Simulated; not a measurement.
# C4O8, r2SCAN: a self-consistent calculation at fixed positions

Program: an electronic-structure code (development build), plane waves with its own PAW datasets. The cell is strained, with displaced atoms. It was generated, and needn't be a real material.

## Input

Lengths are in Å, energies in eV and positions fractional. Keys for the starting density, mixing and convergence are left out.

```yaml
crystal:
  lattice:
    - [5.8048987, -0.00160245, 0.00854316]
    - [-0.00160245, 5.80550853, 0.00426534]
    - [0.00854316, 0.00426534, 5.79151351]
  atoms:
    - { symbol: C, position: [0.00502475, 0.99492869, 0.99499292] }
    - { symbol: C, position: [0.49466032, 0.00134118, 0.50288703] }
    - { symbol: C, position: [0.51178942, 0.49767471, 0.00115938] }
    - { symbol: C, position: [0.00804634, 0.50137614, 0.49233959] }
    - { symbol: O, position: [0.09593409, 0.1096072, 0.10217473] }
    - { symbol: O, position: [0.39565648, 0.89562834, 0.6009573] }
    - { symbol: O, position: [0.59533388, 0.38605161, 0.88490902] }
    - { symbol: O, position: [0.88019941, 0.60103971, 0.39458094] }
    - { symbol: O, position: [0.88537628, 0.90235748, 0.89142669] }
    - { symbol: O, position: [0.60048936, 0.10571384, 0.39049961] }
    - { symbol: O, position: [0.39296701, 0.60580895, 0.10052148] }
    - { symbol: O, position: [0.10097046, 0.39113842, 0.6094551] }
kpoints:
  mp_grid: { grid: [3, 3, 3], shift: [0.5, 0.5, 0.0] }
magnetization:
  spin_polarized: false
scf:
  occupations: { method: fermi_dirac }
  lower_state_search: "off"
hamiltonian:
  pseudopotentials: { kind: paw }
  xc: r2scan
basis:
  ecutwfc: 500
```

## Result

- Free energy: -5545.1725 eV per cell, -462.0977 eV per atom (its zero depends on the PAW datasets)
- Energy extrapolated to zero smearing: -5545.1725 eV per cell
- Valence electrons: 64
- k-points at the start of the run: 14
- Spin: not polarised

Electrons near each atom are the smooth valence density's integral over a sphere (radii in Å: C 1.06, O 0.95). The spheres may overlap, only waves up to 11 Å⁻¹ are summed, and the values aren't ionic charges.

| Atom | Electrons |
|---|---|
| C 1 | 7.21 |
| C 2 | 7.38 |
| C 3 | 7.02 |
| C 4 | 6.84 |
| O 5 | 6.28 |
| O 6 | 6.37 |
| O 7 | 6.27 |
| O 8 | 6.17 |
| O 9 | 6.26 |
| O 10 | 6.24 |
| O 11 | 6.19 |
| O 12 | 6.22 |

Long-wave Fourier components of the smooth valence density, as its integral over the cell times exp(-iG·r), in electrons:

| h k l | d, Å | Re | Im |
|---|---|---|---|
| 0 1 0 | 5.806 | 0.29 | -0.77 |
| 1 0 0 | 5.805 | -0.56 | 0.49 |
| 0 0 1 | 5.792 | -0.03 | 0.40 |
| 1 -1 0 | 4.106 | 0.21 | 0.41 |
| 1 0 1 | 4.106 | 0.52 | -0.09 |
| 1 1 0 | 4.104 | -0.07 | -0.21 |
| 0 1 1 | 4.103 | 0.52 | 0.01 |
| 0 1 -1 | 4.097 | -0.14 | -0.40 |
| 1 0 -1 | 4.094 | 0.14 | -0.03 |
| 1 1 1 | 3.353 | 27.0 | 1.32 |
| 1 -1 1 | 3.351 | 27.1 | 1.34 |
| 1 -1 -1 | 3.348 | 27.4 | 0.56 |
| 1 1 -1 | 3.343 | 28.1 | 0.59 |
| 0 2 0 | 2.903 | 16.2 | 0.12 |

This state isn't known to be the ground state.
